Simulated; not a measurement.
# BaCuSi2O6, a composed functional: a self-consistent calculation at fixed positions

Program: an electronic-structure code (development build), plane waves with its own PAW datasets. The cell is a known structure type with other elements put in, at an estimated volume. It was generated, and needn't be a real material.

## Input

Lengths are in Å, energies in eV and positions fractional. Keys for the starting density, mixing and convergence are left out.

```yaml
crystal:
  lattice:
    - [2.64473794, 4.58082039, 0.0]
    - [-2.64473794, 4.58082039, 0.0]
    - [-2.64473794, 1.52693678, 5.75407154]
  atoms:
    - { symbol: Ba, position: [0.0, 0.0, 0.0] }
    - { symbol: Cu, position: [0.5, 0.0, 0.5] }
    - { symbol: Si, position: [0.7658, 0.4684, 0.2974] }
    - { symbol: Si, position: [0.2342, 0.5316, 0.7026] }
    - { symbol: O, position: [0.0767, 0.2869, 0.2905] }
    - { symbol: O, position: [0.6364, 0.7862, 0.2905] }
    - { symbol: O, position: [0.5774, 0.3459, 0.2905] }
    - { symbol: O, position: [0.9233, 0.7131, 0.7095] }
    - { symbol: O, position: [0.3636, 0.2138, 0.7095] }
    - { symbol: O, position: [0.4226, 0.6541, 0.7095] }
kpoints:
  mp_grid: { grid: [4, 5, 3], shift: [0.5, 0.5, 0.0] }
magnetization:
  spin_polarized: false
scf:
  occupations: { method: fermi_dirac, width: 0.0862 }
  lower_state_search: "off"
hamiltonian:
  pseudopotentials: { kind: paw }
  xc: { exchange: rpbe, correlation: lyp }
basis:
  ecutwfc: 420
```

## Result

- Free energy: -17285.9262 eV per cell, -1728.5926 eV per atom (its zero depends on the PAW datasets)
- Energy extrapolated to zero smearing: -17285.8574 eV per cell
- Valence electrons: 73
- k-points at the start of the run: 30
- Spin: not polarised

Electrons near each atom are the smooth valence density's integral over a sphere (radii in Å: Ba 1.40, Cu 1.40, Si 1.40, O 0.95). The spheres may overlap, only waves up to 11 Å⁻¹ are summed, and the values aren't ionic charges.

| Atom | Electrons |
|---|---|
| Ba 1 | 7.26 |
| Cu 2 | 18.90 |
| Si 3 | 9.10 |
| Si 4 | 9.10 |
| O 5 | 5.97 |
| O 6 | 5.97 |
| O 7 | 5.97 |
| O 8 | 5.97 |
| O 9 | 5.97 |
| O 10 | 5.97 |

Long-wave Fourier components of the smooth valence density, as its integral over the cell times exp(-iG·r), in electrons:

| h k l | d, Å | Re | Im |
|---|---|---|---|
| 0 0 1 | 5.754 | -20.4 | 0.00 |
| 0 1 1 | 4.428 | -17.4 | 0.00 |
| 1 0 0 | 4.428 | -17.4 | 0.00 |
| 1 1 0 | 4.428 | -17.4 | 0.00 |
| 0 1 0 | 4.046 | 11.8 | 0.00 |
| 1 0 -1 | 4.046 | 11.8 | 0.00 |
| 1 1 1 | 4.046 | 11.8 | 0.00 |
| 0 1 2 | 3.141 | 29.1 | 0.00 |
| 1 0 1 | 3.141 | 29.1 | 0.00 |
| 1 1 -1 | 3.141 | 29.1 | 0.00 |
| 0 0 2 | 2.877 | -7.85 | 0.00 |
| 0 1 -1 | 2.757 | -2.00 | 0.00 |
| 1 0 -2 | 2.757 | -2.00 | 0.00 |
| 1 1 2 | 2.757 | -2.00 | 0.00 |

This state isn't known to be the ground state.
